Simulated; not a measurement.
# Mn3, r2SCAN: a self-consistent calculation at fixed positions

Program: an electronic-structure code (development build), plane waves with its own PAW datasets. The cell is a crystal's, with a point defect. It was generated, and needn't be a real material.

## Input

Lengths are in Å, energies in eV and positions fractional. Keys for the starting density, mixing and convergence are left out.

```yaml
crystal:
  lattice:
    - [-1.385134, 1.346724, 4.45864]
    - [3.058225, -0.042928, 3.082722]
    - [0.065672, 3.084922, -0.108601]
  atoms:
    - { symbol: Mn, position: [0.947221, 0.04351, 0.967567] }
    - { symbol: Mn, position: [0.511566, 0.268688, 0.732904] }
    - { symbol: Mn, position: [0.477438, 0.750315, 0.289719] }
kpoints:
  mp_grid: { grid: [4, 5, 6], shift: [0.5, 0.5, 0.5] }
magnetization:
  spin_polarized: false
scf:
  occupations: { method: fermi_dirac }
  lower_state_search: "off"
hamiltonian:
  pseudopotentials: { kind: paw }
  xc: r2scan
basis:
  ecutwfc: 500
```

## Result

- Free energy: -11705.4245 eV per cell, -3901.8082 eV per atom (its zero depends on the PAW datasets)
- Energy extrapolated to zero smearing: -11705.3149 eV per cell
- Valence electrons: 45
- k-points at the start of the run: 60
- Spin: not polarised

Electrons near each atom are the smooth valence density's integral over a sphere (radii in Å: Mn 1.40). The spheres may overlap, only waves up to 11 Å⁻¹ are summed, and the values aren't ionic charges.

| Atom | Electrons |
|---|---|
| Mn 1 | 14.30 |
| Mn 2 | 14.47 |
| Mn 3 | 14.22 |

Long-wave Fourier components of the smooth valence density, as its integral over the cell times exp(-iG·r), in electrons:

| h k l | d, Å | Re | Im |
|---|---|---|---|
| 1 0 0 | 4.175 | -12.7 | 3.18 |
| 1 1 0 | 3.863 | 15.7 | 0.60 |
| 0 1 0 | 3.841 | 9.96 | -3.11 |
| 0 0 1 | 2.966 | 6.31 | 2.35 |
| 1 0 1 | 2.814 | 9.80 | 5.03 |
| 0 1 -1 | 2.533 | -9.63 | -4.49 |
| 1 1 1 | 2.488 | -9.19 | 4.13 |
| 2 1 0 | 2.350 | 3.07 | 3.28 |
| 1 -1 0 | 2.336 | 6.01 | 4.80 |
| 1 1 -1 | 2.237 | 23.8 | -0.51 |
| 0 1 1 | 2.198 | 24.2 | -2.66 |
| 1 2 0 | 2.171 | 23.5 | -3.05 |
| 1 0 -1 | 2.153 | 12.4 | 1.55 |
| 1 -1 1 | 2.101 | 20.9 | 6.00 |

This state isn't known to be the ground state.
